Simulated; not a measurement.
# C2O2Cl2, PBE: a self-consistent calculation at fixed positions

Program: an electronic-structure code (development build), plane waves with its own PAW datasets. The cell is a known structure type with other elements put in, at an estimated volume. It was generated, and needn't be a real material.

## Input

Lengths are in Å, energies in eV and positions fractional. Keys for the starting density, mixing and convergence are left out.

```yaml
crystal:
  lattice:
    - [3.442004, 0.0, 0.0]
    - [0.0, 3.432496, 0.0]
    - [0.0, 0.0, 7.292865]
  atoms:
    - { symbol: C, position: [0.0, 0.5, 0.07] }
    - { symbol: C, position: [0.5, 0.0, 0.93] }
    - { symbol: O, position: [0.0, 0.0, 0.94] }
    - { symbol: O, position: [0.5, 0.5, 0.06] }
    - { symbol: Cl, position: [0.0, 0.0, 0.3] }
    - { symbol: Cl, position: [0.5, 0.5, 0.7] }
kpoints:
  mp_grid: { grid: [5, 5, 3], shift: [0.5, 0.5, 0.0] }
magnetization:
  spin_polarized: false
scf:
  occupations: { method: fermi_dirac }
  lower_state_search: "off"
hamiltonian:
  pseudopotentials: { kind: paw }
  xc: pbe
basis:
  ecutwfc: 420
```

## Result

- Free energy: -3781.5499 eV per cell, -630.2583 eV per atom (its zero depends on the PAW datasets)
- Energy extrapolated to zero smearing: -3781.5121 eV per cell
- Valence electrons: 34
- k-points at the start of the run: 18
- Spin: not polarised

Electrons near each atom are the smooth valence density's integral over a sphere (radii in Å: C 1.06, O 0.95, Cl 1.28). The spheres may overlap, only waves up to 11 Å⁻¹ are summed, and the values aren't ionic charges.

| Atom | Electrons |
|---|---|
| C 1 | 3.23 |
| C 2 | 3.23 |
| O 3 | 5.53 |
| O 4 | 5.53 |
| Cl 5 | 6.02 |
| Cl 6 | 6.02 |

Long-wave Fourier components of the smooth valence density, as its integral over the cell times exp(-iG·r), in electrons:

| h k l | d, Å | Re | Im |
|---|---|---|---|
| 0 0 1 | 7.293 | 13.0 | 0.00 |
| 0 0 2 | 3.646 | 2.95 | 0.00 |
| 1 0 1 | 3.113 | 0.00 | -5.31 |
| 1 0 -1 | 3.113 | 0.00 | 5.31 |
| 0 1 1 | 3.106 | 0.00 | -1.90 |
| 0 1 -1 | 3.106 | 0.00 | 1.90 |
| 1 0 2 | 2.503 | 0.00 | 5.55 |
| 1 0 -2 | 2.503 | 0.00 | -5.55 |
| 0 1 2 | 2.499 | 0.00 | 10.5 |
| 0 1 -2 | 2.499 | 0.00 | -10.5 |
| 0 0 3 | 2.431 | 7.55 | 0.00 |
| 1 1 0 | 2.430 | 9.09 | 0.00 |
| 1 -1 0 | 2.430 | 9.09 | 0.00 |
| 1 1 1 | 2.306 | 2.74 | 0.00 |

This state isn't known to be the ground state.
